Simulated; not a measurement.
# O2Ho2Se, PBE: a self-consistent calculation at fixed positions

Program: an electronic-structure code (development build), plane waves with its own PAW datasets. The cell is strained, with displaced atoms. It was generated, and needn't be a real material.

## Input

Lengths are in Å, energies in eV and positions fractional. Keys for the starting density, mixing and convergence are left out.

```yaml
crystal:
  lattice:
    - [3.869295, 0.132029, 0.044177]
    - [-1.820307, 3.23434, -0.073715]
    - [0.078513, -0.105948, 6.479441]
  atoms:
    - { symbol: O, position: [0.346868, 0.683201, 0.623874] }
    - { symbol: O, position: [0.683336, 0.335256, 0.374241] }
    - { symbol: Ho, position: [0.341498, 0.666932, 0.285287] }
    - { symbol: Ho, position: [0.678474, 0.335162, 0.713609] }
    - { symbol: Se, position: [0.003283, 0.011649, 0.001661] }
kpoints:
  mp_grid: { grid: [5, 6, 3], shift: [0.0, 0.5, 0.0] }
magnetization:
  spin_polarized: false
scf:
  occupations: { method: fermi_dirac }
  lower_state_search: "off"
hamiltonian:
  pseudopotentials: { kind: paw }
  xc: pbe
basis:
  ecutwfc: 420
```

## Result

- Free energy: -29246.2741 eV per cell, -5849.2548 eV per atom (its zero depends on the PAW datasets)
- Energy extrapolated to zero smearing: -29245.6702 eV per cell
- Valence electrons: 70
- k-points at the start of the run: 45
- Spin: not polarised

Electrons near each atom are the smooth valence density's integral over a sphere (radii in Å: O 0.95, Ho 1.40, Se 1.40). The spheres may overlap, only waves up to 11 Å⁻¹ are summed, and the values aren't ionic charges.

| Atom | Electrons |
|---|---|
| O 1 | 5.70 |
| O 2 | 5.69 |
| Ho 3 | 19.09 |
| Ho 4 | 19.09 |
| Se 5 | 15.19 |

Long-wave Fourier components of the smooth valence density, as its integral over the cell times exp(-iG·r), in electrons:

| h k l | d, Å | Re | Im |
|---|---|---|---|
| 0 0 1 | 6.476 | -1.76 | -0.23 |
| 1 0 0 | 3.437 | -7.40 | 1.12 |
| 0 1 0 | 3.293 | -7.41 | -0.49 |
| 0 0 2 | 3.238 | -14.2 | -0.42 |
| 1 -1 0 | 3.235 | -8.18 | 1.61 |
| 1 0 1 | 3.042 | -0.36 | 0.07 |
| 1 0 -1 | 3.029 | 34.7 | -1.60 |
| 0 1 -1 | 2.976 | -0.17 | -1.04 |
| 1 -1 1 | 2.938 | 34.4 | -0.83 |
| 0 1 1 | 2.897 | 33.2 | -0.83 |
| 1 -1 -1 | 2.852 | 0.13 | 1.44 |
| 1 0 2 | 2.363 | 20.9 | -0.86 |
| 1 0 -2 | 2.351 | 16.8 | -0.78 |
| 0 1 -2 | 2.348 | 20.9 | -0.27 |

This state isn't known to be the ground state.
